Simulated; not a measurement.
# Ga2H2Ge2Ca2O3TiLa, a composed functional: a self-consistent calculation at fixed positions

Program: an electronic-structure code (development build), plane waves with its own PAW datasets. The cell is a stack of two films. It was generated, and needn't be a real material.

## Input

Lengths are in Å, energies in eV and positions fractional. Keys for the starting density, mixing and convergence are left out.

```yaml
crystal:
  lattice:
    - [4.192992, -0.04009, 0.00263]
    - [-0.037108, 3.917647, 0.019704]
    - [0.007407, 0.059963, 11.910279]
  atoms:
    - { symbol: Ga, position: [0.82535, 0.529535, 0.048977] }
    - { symbol: Ga, position: [0.78856, 0.054186, 0.386577] }
    - { symbol: H, position: [0.179869, 0.540887, 0.049772] }
    - { symbol: H, position: [0.170565, 0.041875, 0.385] }
    - { symbol: Ge, position: [0.68237, 0.526856, 0.276978] }
    - { symbol: Ge, position: [0.687194, 0.028035, 0.603975] }
    - { symbol: Ca, position: [0.249561, 0.053339, 0.164428] }
    - { symbol: Ca, position: [0.254899, 0.528312, 0.504421] }
    - { symbol: O, position: [0.975532, 0.282657, 0.895535] }
    - { symbol: O, position: [0.969707, 0.785772, 0.753439] }
    - { symbol: O, position: [0.479054, 0.79812, 0.892039] }
    - { symbol: Ti, position: [0.977362, 0.801616, 0.893722] }
    - { symbol: La, position: [0.480067, 0.284302, 0.759481] }
kpoints:
  mp_grid: { grid: [4, 5, 2], shift: [0.0, 0.5, 0.0] }
magnetization:
  spin_polarized: false
scf:
  occupations: { method: fermi_dirac }
  lower_state_search: "off"
hamiltonian:
  pseudopotentials: { kind: paw }
  xc: { exchange: slater, correlation: none }
basis:
  ecutwfc: 420
```

## Result

- Free energy: -28974.9115 eV per cell, -2228.8393 eV per atom (its zero depends on the PAW datasets)
- Energy extrapolated to zero smearing: -28974.8284 eV per cell
- Valence electrons: 117
- k-points at the start of the run: 22
- Spin: not polarised

Electrons near each atom are the smooth valence density's integral over a sphere (radii in Å: Ga 1.40, H 0.66, Ge 1.40, Ca 1.40, O 0.95, Ti 1.40, La 1.40). The spheres may overlap, only waves up to 11 Å⁻¹ are summed, and the values aren't ionic charges.

| Atom | Electrons |
|---|---|
| Ga 1 | 12.49 |
| Ga 2 | 12.46 |
| H 3 | 0.72 |
| H 4 | 0.66 |
| Ge 5 | 13.08 |
| Ge 6 | 13.35 |
| Ca 7 | 8.47 |
| Ca 8 | 8.52 |
| O 9 | 5.70 |
| O 10 | 5.71 |
| O 11 | 5.62 |
| Ti 12 | 12.62 |
| La 13 | 8.47 |

Long-wave Fourier components of the smooth valence density, as its integral over the cell times exp(-iG·r), in electrons:

| h k l | d, Å | Re | Im |
|---|---|---|---|
| 0 0 1 | 11.910 | 3.95 | 4.42 |
| 0 0 2 | 5.955 | -0.91 | 11.5 |
| 1 0 0 | 4.192 | 6.36 | 26.5 |
| 0 0 3 | 3.970 | -0.59 | 8.38 |
| 1 0 1 | 3.956 | 19.3 | -1.71 |
| 1 0 -1 | 3.953 | 7.94 | -7.24 |
| 0 1 0 | 3.917 | 2.46 | 4.66 |
| 0 1 1 | 3.732 | -17.6 | 19.6 |
| 0 1 -1 | 3.710 | -7.51 | -0.43 |
| 1 0 2 | 3.430 | 4.44 | 7.84 |
| 1 0 -2 | 3.426 | 14.1 | -11.4 |
| 0 1 2 | 3.288 | -9.04 | 3.00 |
| 0 1 -2 | 3.257 | 3.61 | 1.98 |
| 0 0 4 | 2.978 | -10.6 | -7.39 |

This state isn't known to be the ground state.
